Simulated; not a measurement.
# Cs2O4H6, r2SCAN: a self-consistent calculation at fixed positions

Program: an electronic-structure code (development build), plane waves with its own PAW datasets. The cell is strained, with displaced atoms. It was generated, and needn't be a real material.

## Input

Lengths are in Å, energies in eV and positions fractional. Keys for the starting density, mixing and convergence are left out.

```yaml
crystal:
  lattice:
    - [0.152633, 4.376104, -0.091721]
    - [4.193372, 0.152633, -0.005434]
    - [2.182594, 2.426264, -7.719527]
  atoms:
    - { symbol: Cs, position: [0.846366, 0.149616, 0.746866] }
    - { symbol: Cs, position: [0.148895, 0.878981, 0.252932] }
    - { symbol: O, position: [0.694762, 0.505579, 0.102709] }
    - { symbol: O, position: [0.452004, 0.684934, 0.584077] }
    - { symbol: O, position: [0.300926, 0.527895, 0.910257] }
    - { symbol: O, position: [0.55504, 0.338179, 0.420292] }
    - { symbol: H, position: [0.617746, 0.363707, 0.232817] }
    - { symbol: H, position: [0.378978, 0.59429, 0.743167] }
    - { symbol: H, position: [0.475219, 0.514304, 0.004118] }
    - { symbol: H, position: [0.483934, 0.986816, 0.516057] }
    - { symbol: H, position: [0.972618, 0.520005, 0.008955] }
    - { symbol: H, position: [0.476155, 0.496318, 0.50601] }
kpoints:
  mp_grid: { grid: [4, 5, 3], shift: [0.0, 0.0, 0.0] }
magnetization:
  spin_polarized: false
scf:
  occupations: { method: fermi_dirac }
  lower_state_search: "off"
hamiltonian:
  pseudopotentials: { kind: paw }
  xc: r2scan
basis:
  ecutwfc: 500
```

## Result

- Free energy: -13744.2456 eV per cell, -1145.3538 eV per atom (its zero depends on the PAW datasets)
- Energy extrapolated to zero smearing: -13744.2456 eV per cell
- Valence electrons: 48
- k-points at the start of the run: 31
- Spin: not polarised

Electrons near each atom are the smooth valence density's integral over a sphere (radii in Å: Cs 1.40, O 0.95, H 0.66). The spheres may overlap, only waves up to 11 Å⁻¹ are summed, and the values aren't ionic charges.

| Atom | Electrons |
|---|---|
| Cs 1 | 6.71 |
| Cs 2 | 6.71 |
| O 3 | 5.87 |
| O 4 | 5.89 |
| O 5 | 5.75 |
| O 6 | 5.83 |
| H 7 | 0.91 |
| H 8 | 0.75 |
| H 9 | 0.65 |
| H 10 | 0.65 |
| H 11 | 0.68 |
| H 12 | 1.12 |

Long-wave Fourier components of the smooth valence density, as its integral over the cell times exp(-iG·r), in electrons:

| h k l | d, Å | Re | Im |
|---|---|---|---|
| 0 0 1 | 7.666 | -0.88 | -0.22 |
| 1 0 1 | 4.245 | 7.40 | -0.50 |
| 1 0 0 | 4.152 | -10.2 | 0.08 |
| 0 1 1 | 4.038 | -4.47 | 0.81 |
| 0 1 0 | 4.037 | -11.3 | 0.89 |
| 0 0 2 | 3.833 | 1.45 | -0.83 |
| 1 0 2 | 3.390 | -4.35 | -0.13 |
| 1 0 -1 | 3.252 | 4.54 | -0.15 |
| 0 1 2 | 3.239 | -3.92 | 0.92 |
| 0 1 -1 | 3.238 | -4.94 | 0.55 |
| 1 1 1 | 3.134 | -5.30 | 0.58 |
| 1 1 2 | 2.933 | -15.0 | 1.68 |
| 1 -1 0 | 2.919 | 2.55 | 0.19 |
| 1 1 0 | 2.871 | 16.2 | -1.22 |

This state isn't known to be the ground state.
